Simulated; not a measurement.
# Cs2Gd2Hg2Se6, r2SCAN: a self-consistent calculation at fixed positions

Program: an electronic-structure code (development build), plane waves with its own PAW datasets. The cell matches entry 4313801 of the Crystallography Open Database, at 1.024 times its volume per atom.

## Input

Lengths are in Å, energies in eV and positions fractional. Keys for the starting density, mixing and convergence are left out.

```yaml
crystal:
  lattice:
    - [4.310544, 0.0, 0.0]
    - [2.155272, -8.002071, 0.0]
    - [0.0, 0.0, -11.203001]
  atoms:
    - { symbol: Cs, position: [0.74345, 0.5131, 0.75] }
    - { symbol: Cs, position: [0.25655, 0.4869, 0.25] }
    - { symbol: Gd, position: [0.0, 0.0, 0.0] }
    - { symbol: Gd, position: [0.0, 0.0, 0.5] }
    - { symbol: Hg, position: [0.45395, 0.0921, 0.75] }
    - { symbol: Hg, position: [0.54605, 0.9079, 0.25] }
    - { symbol: Se, position: [0.37718, 0.24564, 0.95603] }
    - { symbol: Se, position: [0.62282, 0.75436, 0.45603] }
    - { symbol: Se, position: [0.62282, 0.75436, 0.04397] }
    - { symbol: Se, position: [0.37718, 0.24564, 0.54397] }
    - { symbol: Se, position: [0.06076, 0.87848, 0.75] }
    - { symbol: Se, position: [0.93924, 0.12152, 0.25] }
kpoints:
  mp_grid: { grid: [4, 3, 2], shift: [0.5, 0.0, 0.0] }
magnetization:
  spin_polarized: false
scf:
  occupations: { method: fermi_dirac }
hamiltonian:
  pseudopotentials: { kind: paw }
  xc: r2scan
basis:
  ecutwfc: 500
```

## Result

- Free energy: -90589.2541 eV per cell, -7549.1045 eV per atom (its zero depends on the PAW datasets)
- Energy extrapolated to zero smearing: -90589.0742 eV per cell
- Valence electrons: 190
- k-points at the start of the run: 12 (the crystal's symmetry wasn't imposed)
- Spin: not polarised

Electrons near each atom are the smooth valence density's integral over a sphere (radii in Å: Cs 1.40, Gd 1.40, Hg 1.40, Se 1.40). The spheres may overlap, only waves up to 11 Å⁻¹ are summed, and the values aren't ionic charges.

| Atom | Electrons |
|---|---|
| Cs 1 | 6.69 |
| Cs 2 | 6.69 |
| Gd 3 | 15.69 |
| Gd 4 | 15.69 |
| Hg 5 | 18.64 |
| Hg 6 | 18.64 |
| Se 7 | 15.05 |
| Se 8 | 15.05 |
| Se 9 | 15.05 |
| Se 10 | 15.05 |
| Se 11 | 15.06 |
| Se 12 | 15.06 |

Long-wave Fourier components of the smooth valence density, as its integral over the cell times exp(-iG·r), in electrons:

| h k l | d, Å | Re | Im |
|---|---|---|---|
| 0 1 0 | 8.002 | 72.2 | 0.00 |
| 0 1 1 | 6.512 | 14.2 | 0.00 |
| 0 1 -1 | 6.512 | -14.2 | 0.00 |
| 0 0 2 | 5.601 | 2.96 | 0.00 |
| 0 1 2 | 4.589 | -7.00 | 0.00 |
| 0 1 -2 | 4.589 | -7.00 | 0.00 |
| 1 0 0 | 4.162 | -16.9 | 0.00 |
| 1 1 0 | 4.162 | -16.9 | 0.00 |
| 0 2 0 | 4.001 | -3.12 | 0.00 |
| 1 0 1 | 3.902 | 18.5 | 0.00 |
| 1 0 -1 | 3.902 | -18.5 | 0.00 |
| 1 1 1 | 3.902 | -18.5 | 0.00 |
| 1 1 -1 | 3.902 | 18.5 | 0.00 |
| 0 2 1 | 3.768 | 3.99 | 0.00 |

This state isn't known to be the ground state.
